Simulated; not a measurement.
# KSi3Se7, PBEsol: a self-consistent calculation at fixed positions

Program: an electronic-structure code (development build), plane waves with its own PAW datasets. The cell is a known structure type with other elements put in, at an estimated volume, with no exact symmetry. It was generated, and needn't be a real material.

## Input

Lengths are in Å, energies in eV and positions fractional. Keys for the starting density, mixing and convergence are left out.

```yaml
crystal:
  lattice:
    - [-0.11882336, 5.14032827, 0.03861128]
    - [5.4682267, -2.66591378, 4.13019654]
    - [5.64944384, 2.41104863, -4.52234284]
  atoms:
    - { symbol: K, position: [0.991676, 0.995423, 0.99773] }
    - { symbol: Si, position: [0.394948, 0.626079, 0.845926] }
    - { symbol: Si, position: [0.380879, 0.130495, 0.390465] }
    - { symbol: Si, position: [0.094441, 0.593716, 0.412216] }
    - { symbol: Se, position: [0.705178, 0.804704, 0.389406] }
    - { symbol: Se, position: [0.701533, 0.604191, 0.200122] }
    - { symbol: Se, position: [0.038572, 0.271984, 0.191134] }
    - { symbol: Se, position: [0.050476, 0.814241, 0.723845] }
    - { symbol: Se, position: [0.486373, 0.293051, 0.719185] }
    - { symbol: Se, position: [0.080718, 0.290216, 0.710581] }
    - { symbol: Se, position: [0.434181, 0.940229, 0.058592] }
kpoints:
  mp_grid: { grid: [4, 3, 3], shift: [0.0, 0.5, 0.0] }
magnetization:
  spin_polarized: false
scf:
  occupations: { method: fermi_dirac }
  lower_state_search: "off"
hamiltonian:
  pseudopotentials: { kind: paw }
  xc: pbesol
basis:
  ecutwfc: 420
```

## Result

- Free energy: -41344.0645 eV per cell, -3758.5513 eV per atom (its zero depends on the PAW datasets)
- Energy extrapolated to zero smearing: -41343.9479 eV per cell
- Valence electrons: 133
- k-points at the start of the run: 19
- Spin: not polarised

Electrons near each atom are the smooth valence density's integral over a sphere (radii in Å: K 1.40, Si 1.40, Se 1.40). The spheres may overlap, only waves up to 11 Å⁻¹ are summed, and the values aren't ionic charges.

| Atom | Electrons |
|---|---|
| K 1 | 8.47 |
| Si 2 | 2.63 |
| Si 3 | 2.61 |
| Si 4 | 2.65 |
| Se 5 | 15.11 |
| Se 6 | 15.08 |
| Se 7 | 14.80 |
| Se 8 | 14.85 |
| Se 9 | 15.23 |
| Se 10 | 15.23 |
| Se 11 | 14.89 |

Long-wave Fourier components of the smooth valence density, as its integral over the cell times exp(-iG·r), in electrons:

| h k l | d, Å | Re | Im |
|---|---|---|---|
| 0 0 1 | 7.074 | 8.18 | -0.14 |
| 0 1 0 | 6.614 | 8.40 | 0.58 |
| 0 1 1 | 5.545 | 29.1 | -0.78 |
| 1 -1 0 | 4.743 | 23.9 | 0.18 |
| 1 0 1 | 4.582 | 24.3 | 0.21 |
| 1 0 0 | 4.444 | 9.33 | 1.51 |
| 1 -1 1 | 4.396 | 9.52 | -2.98 |
| 0 1 -1 | 4.337 | -5.11 | -4.17 |
| 1 -1 -1 | 3.601 | -28.2 | 3.09 |
| 0 0 2 | 3.537 | -34.0 | -21.2 |
| 0 1 2 | 3.489 | 6.12 | 21.6 |
| 1 -2 0 | 3.451 | -29.0 | -3.54 |
| 1 0 2 | 3.438 | -28.2 | -5.42 |
| 1 1 1 | 3.348 | -27.4 | 4.45 |

This state isn't known to be the ground state.
